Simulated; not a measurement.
# HfBe, PBE: a self-consistent calculation at fixed positions

Program: an electronic-structure code (development build), plane waves with its own PAW datasets. The cell is a known structure type with other elements put in, at an estimated volume. It was generated, and needn't be a real material.

## Input

Lengths are in Å, energies in eV and positions fractional. Keys for the starting density, mixing and convergence are left out.

```yaml
crystal:
  lattice:
    - [0.0, 2.384595, 2.384595]
    - [2.384595, 0.0, 2.384595]
    - [2.384595, 2.384595, 0.0]
  atoms:
    - { symbol: Hf, position: [0.5, 0.5, 0.5] }
    - { symbol: Be, position: [0.0, 0.0, 0.0] }
kpoints:
  mp_grid: { grid: [6, 6, 6], shift: [0.0, 0.0, 0.0] }
magnetization:
  spin_polarized: false
scf:
  occupations: { method: fermi_dirac }
  lower_state_search: "off"
hamiltonian:
  pseudopotentials: { kind: paw }
  xc: pbe
basis:
  ecutwfc: 420
```

## Result

- Free energy: -15812.8967 eV per cell, -7906.4483 eV per atom (its zero depends on the PAW datasets)
- Energy extrapolated to zero smearing: -15812.8668 eV per cell
- Valence electrons: 28
- k-points at the start of the run: 16
- Spin: not polarised

Electrons near each atom are the smooth valence density's integral over a sphere (radii in Å: Hf 1.40, Be 1.31). The spheres may overlap, only waves up to 11 Å⁻¹ are summed, and the values aren't ionic charges.

| Atom | Electrons |
|---|---|
| Hf 1 | 24.29 |
| Be 2 | 2.58 |

Long-wave Fourier components of the smooth valence density, as its integral over the cell times exp(-iG·r), in electrons:

| h k l | d, Å | Re | Im |
|---|---|---|---|
| 0 0 1 | 2.753 | -15.9 | 0.00 |
| 0 1 0 | 2.753 | -15.9 | 0.00 |
| 1 0 0 | 2.753 | -15.9 | 0.00 |
| 1 1 1 | 2.753 | -15.9 | 0.00 |
| 0 1 1 | 2.385 | 14.8 | 0.00 |
| 1 0 1 | 2.385 | 14.8 | 0.00 |
| 1 1 0 | 2.385 | 14.8 | 0.00 |
| 0 1 -1 | 1.686 | 9.61 | 0.00 |
| 1 0 -1 | 1.686 | 9.61 | 0.00 |
| 1 1 2 | 1.686 | 9.61 | 0.00 |
| 1 2 1 | 1.686 | 9.61 | 0.00 |
| 1 -1 0 | 1.686 | 9.61 | 0.00 |
| 2 1 1 | 1.686 | 9.61 | 0.00 |
| 0 1 2 | 1.438 | -7.26 | 0.00 |

This state isn't known to be the ground state.
